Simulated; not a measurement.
# YN2, a composed functional: a self-consistent calculation at fixed positions

Program: an electronic-structure code (development build), plane waves with its own PAW datasets. The cell is a known structure type with other elements put in, then strained and with its atoms displaced. It was generated, and needn't be a real material.

## Input

Lengths are in Å, energies in eV and positions fractional. Keys for the starting density, mixing and convergence are left out.

```yaml
crystal:
  lattice:
    - [-0.002024, 3.267192, 0.002494]
    - [3.265074, -0.002024, -0.000671]
    - [1.632339, 1.629561, -3.9575]
  atoms:
    - { symbol: "Y", position: [0.005917, 0.041907, 0.985059] }
    - { symbol: "N", position: [0.328583, 0.360386, 0.326426] }
    - { symbol: "N", position: [0.676974, 0.637328, 0.668223] }
kpoints:
  mp_grid: { grid: [6, 6, 5], shift: [0.5, 0.5, 0.5] }
magnetization:
  spin_polarized: false
scf:
  occupations: { method: gaussian, width: 0.2547 }
  lower_state_search: "off"
hamiltonian:
  pseudopotentials: { kind: paw }
  xc: { exchange: { rpbe: 0.87, rpw86: 0.13 }, correlation: lda }
basis:
  ecutwfc: 420
```

## Result

- Free energy: -4686.2507 eV per cell, -1562.0836 eV per atom (its zero depends on the PAW datasets)
- Energy extrapolated to zero smearing: -4686.1989 eV per cell
- Valence electrons: 21
- k-points at the start of the run: 90
- Spin: not polarised

Electrons near each atom are the smooth valence density's integral over a sphere (radii in Å: Y 1.40, N 1.02). The spheres may overlap, only waves up to 11 Å⁻¹ are summed, and the values aren't ionic charges.

| Atom | Electrons |
|---|---|
| Y 1 | 8.82 |
| N 2 | 4.48 |
| N 3 | 4.50 |

Long-wave Fourier components of the smooth valence density, as its integral over the cell times exp(-iG·r), in electrons:

| h k l | d, Å | Re | Im |
|---|---|---|---|
| 0 0 1 | 3.958 | 2.87 | 0.59 |
| 1 0 0 | 3.022 | 2.13 | -0.14 |
| 0 1 1 | 3.019 | 2.71 | -0.98 |
| 1 0 1 | 3.018 | 1.41 | 0.31 |
| 0 1 0 | 3.018 | 0.70 | -1.43 |
| 1 -1 0 | 2.311 | 8.55 | 0.70 |
| 1 1 1 | 2.308 | 8.64 | -0.72 |
| 1 0 -1 | 2.054 | 7.26 | -0.52 |
| 0 1 2 | 2.053 | 7.32 | -0.05 |
| 0 1 -1 | 2.052 | 6.81 | -1.07 |
| 1 0 2 | 2.051 | 7.11 | 0.49 |
| 1 -1 -1 | 1.997 | 0.26 | 0.47 |
| 1 1 0 | 1.995 | 1.31 | -0.82 |
| 1 -1 1 | 1.994 | 1.75 | 0.89 |

This state isn't known to be the ground state.
